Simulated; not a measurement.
# W2CH2, a composed functional: a self-consistent calculation at fixed positions

Program: an electronic-structure code (development build), plane waves with its own PAW datasets. The cell is a known structure type with other elements put in, at an estimated volume. It was generated, and needn't be a real material.

## Input

Lengths are in Å, energies in eV and positions fractional. Keys for the starting density, mixing and convergence are left out.

```yaml
crystal:
  lattice:
    - [-2.90105664, 0.0, 1.88298178]
    - [2.90105664, 0.0, 1.88298178]
    - [0.0, 5.18657929, 1.88298178]
  atoms:
    - { symbol: W, position: [0.10695, 0.10695, 0.272], spin: 1.0 }
    - { symbol: W, position: [0.37895, 0.37895, 0.728], spin: 1.0 }
    - { symbol: C, position: [0.99625, 0.99625, 0.0] }
    - { symbol: H, position: [0.76067, 0.98633, 0.0] }
    - { symbol: H, position: [0.98633, 0.76067, 0.0] }
kpoints:
  mp_grid: { grid: [4, 4, 2], shift: [0, 0, 0] }
magnetization:
  spin_polarized: true
scf:
  occupations: { method: gaussian, width: 0.025 }
hamiltonian:
  pseudopotentials: { kind: paw }
  xc:
    exchange: pbe
    correlation: pbe
    exx: { coeff: 0.196, omega: 0.212 }
basis:
  ecutwfc: 420
```

## Result

The hybrid ran on the mesh above. Its free energy and density were then corrected to a 6×6×4 mesh, by adding the change that a PBE run showed between the two meshes.

- Free energy: -21036.3032 eV per cell, -4207.2606 eV per atom (its zero depends on the PAW datasets)
- Valence electrons: 34
- k-points at the start of the run: 14
- Spin: collinear
- Total spin moment of the cell: about 0.1 μB

Electrons near each atom are the smooth valence density's integral over a sphere (radii in Å: W 1.40, C 1.06, H 0.66). The spheres may overlap, only waves up to 11 Å⁻¹ are summed, and the values aren't ionic charges. The spin moments are the program's own, from other spheres that don't overlap.

| Atom | Electrons | Spin moment, μB |
|---|---|---|
| W 1 | 12.71 | 0.01 |
| W 2 | 12.72 | 0.01 |
| C 3 | 6.12 | 0.00 |
| H 4 | 1.34 | 0.00 |
| H 5 | 1.34 | 0.00 |

Long-wave Fourier components of the smooth valence density, as its integral over the cell times exp(-iG·r), in electrons:

| h k l | d, Å | Re | Im |
|---|---|---|---|
| 0 0 1 | 5.187 | 2.01 | 0.00 |
| 0 1 0 | 3.022 | 3.69 | -8.86 |
| 0 1 1 | 3.022 | 3.70 | -8.85 |
| 1 0 0 | 3.022 | 3.69 | -8.86 |
| 1 0 1 | 3.022 | 3.70 | -8.85 |
| 1 -1 0 | 2.901 | 16.8 | 0.00 |
| 0 0 2 | 2.593 | -8.23 | 0.00 |
| 1 -1 1 | 2.532 | 0.91 | 0.00 |
| 1 -1 -1 | 2.532 | 0.91 | 0.00 |
| 0 1 -1 | 2.332 | 2.04 | 9.07 |
| 0 1 2 | 2.332 | 2.04 | 9.07 |
| 1 0 2 | 2.332 | 2.04 | 9.07 |
| 1 0 -1 | 2.332 | 2.04 | 9.07 |
| 1 -1 2 | 1.933 | -5.39 | 0.00 |

This state isn't known to be the ground state.
